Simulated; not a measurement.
# S4Li2Nb2, LDA +U: a self-consistent calculation at fixed positions

Program: an electronic-structure code (development build), plane waves with its own PAW datasets. The cell is strained, with displaced atoms. It was generated, and needn't be a real material.

## Input

Lengths are in Å, energies in eV and positions fractional. Keys for the starting density, mixing and convergence are left out.

```yaml
crystal:
  lattice:
    - [1.644519, 2.854228, -0.003524]
    - [-1.648834, 2.85672, -0.002669]
    - [-0.003313, -0.013847, 12.745549]
  atoms:
    - { symbol: S, position: [0.366091, 0.25985, 0.135223] }
    - { symbol: S, position: [0.688437, 0.699494, 0.633635] }
    - { symbol: S, position: [0.411946, 0.22959, 0.388712] }
    - { symbol: S, position: [0.704513, 0.569265, 0.880042] }
    - { symbol: Li, position: [0.058304, 0.943448, 0.99019] }
    - { symbol: Li, position: [0.000122, 0.111293, 0.506265] }
    - { symbol: Nb, position: [0.956286, 0.100524, 0.244107] }
    - { symbol: Nb, position: [0.033797, 0.974491, 0.745919] }
kpoints:
  mp_grid: { grid: [6, 6, 2], shift: [0.5, 0.0, 0.0] }
magnetization:
  spin_polarized: true
scf:
  occupations: { method: gaussian, width: 0.0694 }
hamiltonian:
  pseudopotentials: { kind: paw }
  xc: lda
  hubbard:
    projectors: all-electron-ortho-atomic
    sites:
      - { species: Nb, l: d, u_eff: 1.59 }
      - { species: S, l: p, u_eff: 0.0 }
    v: [{ species: [Nb, S], l: [d, p], v: 0.69, r_cut: 2.614 }]
basis:
  ecutwfc: 420
```

## Result

- Free energy: -12772.7061 eV per cell, -1596.5883 eV per atom (its zero depends on the PAW datasets)
- Energy extrapolated to zero smearing: -12772.7061 eV per cell
- Valence electrons: 56
- k-points at the start of the run: 36
- Spin: collinear, with every site's spin moment under 0.01 μB

Electrons near each atom are the smooth valence density's integral over a sphere (radii in Å: S 1.32, Li 1.40, Nb 1.40). The spheres may overlap, only waves up to 11 Å⁻¹ are summed, and the values aren't ionic charges.

| Atom | Electrons |
|---|---|
| S 1 | 5.83 |
| S 2 | 5.72 |
| S 3 | 5.46 |
| S 4 | 5.52 |
| Li 5 | 3.09 |
| Li 6 | 3.25 |
| Nb 7 | 11.76 |
| Nb 8 | 11.69 |

Long-wave Fourier components of the smooth valence density, as the integral over the cell of the density times exp(-iG·r), in electrons:

| h k l | d, Å | Re | Im |
|---|---|---|---|
| 0 0 1 | 12.745 | -0.13 | 0.47 |
| 0 0 2 | 6.373 | -16.9 | -1.22 |
| 0 0 3 | 4.248 | -0.97 | 0.31 |
| 0 0 4 | 3.186 | 6.79 | 4.85 |
| 1 1 0 | 2.856 | 10.2 | -4.15 |
| 0 1 0 | 2.855 | 11.8 | -4.84 |
| 1 0 0 | 2.851 | 10.6 | 1.22 |
| 1 1 -1 | 2.788 | -1.76 | -1.09 |
| 0 1 -1 | 2.786 | 9.13 | 1.85 |
| 0 1 1 | 2.785 | -11.2 | 0.27 |
| 1 1 1 | 2.785 | 4.69 | 1.35 |
| 1 0 -1 | 2.783 | 2.64 | -2.23 |
| 1 0 1 | 2.781 | -1.55 | 1.04 |
| 1 1 -2 | 2.608 | -8.17 | 0.46 |

This state isn't known to be the ground state.
